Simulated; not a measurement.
# Ba2BiYO6, a composed functional: a self-consistent calculation at fixed positions

Program: an electronic-structure code (development build), plane waves with its own PAW datasets. The cell is strained, with displaced atoms. It was generated, and needn't be a real material.

## Input

Lengths are in Å, energies in eV and positions fractional. Keys for the starting density, mixing and convergence are left out.

```yaml
crystal:
  lattice:
    - [0.012252, 4.267898, 4.262697]
    - [4.341636, -0.081597, 4.356547]
    - [4.244625, 4.264737, 0.015414]
  atoms:
    - { symbol: Ba, position: [0.254056, 0.267128, 0.23997] }
    - { symbol: Ba, position: [0.755008, 0.740016, 0.741952] }
    - { symbol: Bi, position: [0.000564, 0.00825, 0.978115] }
    - { symbol: "Y", position: [0.498946, 0.484636, 0.504774] }
    - { symbol: O, position: [0.755749, 0.271948, 0.218659] }
    - { symbol: O, position: [0.256358, 0.775656, 0.239728] }
    - { symbol: O, position: [0.230484, 0.766043, 0.758408] }
    - { symbol: O, position: [0.747413, 0.254669, 0.745388] }
    - { symbol: O, position: [0.258727, 0.246577, 0.737512] }
    - { symbol: O, position: [0.758662, 0.746344, 0.245992] }
kpoints:
  mp_grid: { grid: [4, 4, 4], shift: [0.0, 0.5, 0.5] }
magnetization:
  spin_polarized: false
scf:
  occupations: { method: fermi_dirac }
  lower_state_search: "off"
hamiltonian:
  pseudopotentials: { kind: paw }
  xc:
    exchange: { pbe: { weight: 1.0, kappa: 0.656, mu: 0.1927 } }
    correlation: lda
basis:
  ecutwfc: 420
```

## Result

- Free energy: -31728.9523 eV per cell, -3172.8952 eV per atom (its zero depends on the PAW datasets)
- Energy extrapolated to zero smearing: -31728.9523 eV per cell
- Valence electrons: 82
- k-points at the start of the run: 32
- Spin: not polarised

Electrons near each atom are the smooth valence density's integral over a sphere (radii in Å: Ba 1.40, Bi 1.40, Y 1.40, O 0.95). The spheres may overlap, only waves up to 11 Å⁻¹ are summed, and the values aren't ionic charges.

| Atom | Electrons |
|---|---|
| Ba 1 | 7.35 |
| Ba 2 | 7.35 |
| Bi 3 | 13.13 |
| Y 4 | 9.36 |
| O 5 | 5.69 |
| O 6 | 5.66 |
| O 7 | 5.74 |
| O 8 | 5.74 |
| O 9 | 5.74 |
| O 10 | 5.67 |

Long-wave Fourier components of the smooth valence density, as the integral over the cell of the density times exp(-iG·r), in electrons:

| h k l | d, Å | Re | Im |
|---|---|---|---|
| 0 1 0 | 5.069 | 2.75 | -1.32 |
| 1 1 1 | 4.942 | 3.95 | 0.36 |
| 1 0 0 | 4.923 | 3.87 | -0.04 |
| 0 0 1 | 4.918 | 4.54 | 1.77 |
| 1 0 1 | 4.306 | 17.0 | 1.72 |
| 1 1 0 | 4.300 | 17.0 | -0.87 |
| 0 1 1 | 4.285 | 17.2 | 1.76 |
| 1 2 1 | 3.074 | 11.0 | 0.39 |
| 0 1 -1 | 3.070 | 10.9 | -1.52 |
| 1 -1 0 | 3.067 | 11.3 | -3.16 |
| 2 1 1 | 3.016 | 10.9 | 2.24 |
| 1 1 2 | 3.009 | 10.8 | 2.51 |
| 1 0 -1 | 2.998 | 10.9 | -0.76 |
| 1 2 0 | 2.628 | 3.51 | -1.79 |

This state isn't known to be the ground state.
